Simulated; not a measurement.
# PtF, a composed functional: a self-consistent calculation at fixed positions

Program: an electronic-structure code (development build), plane waves with its own PAW datasets. The cell is a known structure type with other elements put in, at an estimated volume, with no exact symmetry. It was generated, and needn't be a real material.

## Input

Lengths are in Å, energies in eV and positions fractional. Keys for the starting density, mixing and convergence are left out.

```yaml
crystal:
  lattice:
    - [0.00076843, 2.27963179, 2.27323366]
    - [2.28777284, 0.00413651, 2.26986456]
    - [2.28882854, 2.27731941, 0.00308081]
  atoms:
    - { symbol: Pt, position: [0.047475, 0.95063, 0.007199] }
    - { symbol: F, position: [0.467151, 0.462773, 0.581472] }
kpoints:
  mp_grid: { grid: [7, 7, 7], shift: [0.0, 0.0, 0.0] }
magnetization:
  spin_polarized: false
scf:
  occupations: { method: fermi_dirac, width: 0.046 }
  lower_state_search: "off"
hamiltonian:
  pseudopotentials: { kind: paw }
  xc: { exchange: { rpbe: 0.28, b88: 0.72 }, correlation: pbe }
basis:
  ecutwfc: 420
```

## Result

- Free energy: -13361.3171 eV per cell, -6680.6586 eV per atom (its zero depends on the PAW datasets)
- Energy extrapolated to zero smearing: -13361.3101 eV per cell
- Valence electrons: 25
- k-points at the start of the run: 172
- Spin: not polarised

Electrons near each atom are the smooth valence density's integral over a sphere (radii in Å: Pt 1.40, F 0.96). The spheres may overlap, only waves up to 11 Å⁻¹ are summed, and the values aren't ionic charges.

| Atom | Electrons |
|---|---|
| Pt 1 | 16.87 |
| F 2 | 6.73 |

Long-wave Fourier components of the smooth valence density, as its integral over the cell times exp(-iG·r), in electrons:

| h k l | d, Å | Re | Im |
|---|---|---|---|
| 1 1 1 | 2.634 | 4.60 | 0.04 |
| 1 0 0 | 2.632 | 4.25 | -3.79 |
| 0 0 1 | 2.629 | 5.18 | 1.97 |
| 0 1 0 | 2.627 | 4.25 | 1.75 |
| 0 1 1 | 2.288 | 12.0 | 0.90 |
| 1 0 1 | 2.276 | 11.7 | -3.99 |
| 1 1 0 | 2.270 | 11.9 | 1.96 |
| 1 1 2 | 1.614 | 6.63 | -1.97 |
| 1 -1 0 | 1.613 | 6.38 | -2.45 |
| 1 0 -1 | 1.611 | 6.25 | 0.92 |
| 1 2 1 | 1.611 | 6.96 | 1.62 |
| 2 1 1 | 1.610 | 6.83 | -0.94 |
| 0 1 -1 | 1.605 | 6.01 | 3.43 |
| 1 2 2 | 1.379 | 0.36 | 1.37 |

This state isn't known to be the ground state.
